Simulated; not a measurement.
# SrN2C, PBE: a self-consistent calculation at fixed positions

Program: an electronic-structure code (development build), plane waves with its own PAW datasets. The cell is strained, with displaced atoms. It was generated, and needn't be a real material.

## Input

Lengths are in Å, energies in eV and positions fractional. Keys for the starting density, mixing and convergence are left out.

```yaml
crystal:
  lattice:
    - [2.064932, 3.641281, -0.0077]
    - [-1.960576, 3.581031, -0.002164]
    - [-2.002341, 1.16641, 5.132239]
  atoms:
    - { symbol: Sr, position: [0.52636, 0.00721, 0.524628] }
    - { symbol: "N", position: [0.064221, 0.871976, 0.235269] }
    - { symbol: "N", position: [0.957435, 0.172669, 0.75183] }
    - { symbol: C, position: [0.029332, 0.988096, 0.005944] }
kpoints:
  mp_grid: { grid: [5, 6, 4], shift: [0.5, 0.0, 0.0] }
magnetization:
  spin_polarized: false
scf:
  occupations: { method: fermi_dirac }
  lower_state_search: "off"
hamiltonian:
  pseudopotentials: { kind: paw }
  xc: pbe
basis:
  ecutwfc: 420
```

## Result

- Free energy: -4566.2429 eV per cell, -1141.5607 eV per atom (its zero depends on the PAW datasets)
- Energy extrapolated to zero smearing: -4566.2429 eV per cell
- Valence electrons: 24
- k-points at the start of the run: 62
- Spin: not polarised

Electrons near each atom are the smooth valence density's integral over a sphere (radii in Å: Sr 1.40, N 1.02, C 1.06). The spheres may overlap, only waves up to 11 Å⁻¹ are summed, and the values aren't ionic charges.

| Atom | Electrons |
|---|---|
| Sr 1 | 8.01 |
| N 2 | 5.38 |
| N 3 | 5.18 |
| C 4 | 5.14 |

Long-wave Fourier components of the smooth valence density, as the integral over the cell of the density times exp(-iG·r), in electrons:

| h k l | d, Å | Re | Im |
|---|---|---|---|
| 0 0 1 | 5.131 | -3.60 | 1.07 |
| 1 1 0 | 3.517 | 3.42 | -0.46 |
| 1 0 0 | 3.466 | 4.43 | -0.06 |
| 0 1 1 | 3.388 | 3.62 | 0.50 |
| 1 1 1 | 3.265 | 11.6 | -2.93 |
| 1 0 -1 | 3.236 | 10.1 | -0.70 |
| 0 1 0 | 3.164 | 11.4 | -0.67 |
| 1 1 -1 | 2.636 | 2.54 | 0.46 |
| 1 0 1 | 2.608 | 3.71 | -1.58 |
| 0 1 2 | 2.579 | 2.33 | -1.19 |
| 0 0 2 | 2.566 | -0.65 | -1.83 |
| 1 1 2 | 2.339 | -5.42 | 1.83 |
| 1 0 -2 | 2.333 | -6.54 | 0.14 |
| 0 1 -1 | 2.302 | -5.76 | 0.58 |

This state isn't known to be the ground state.
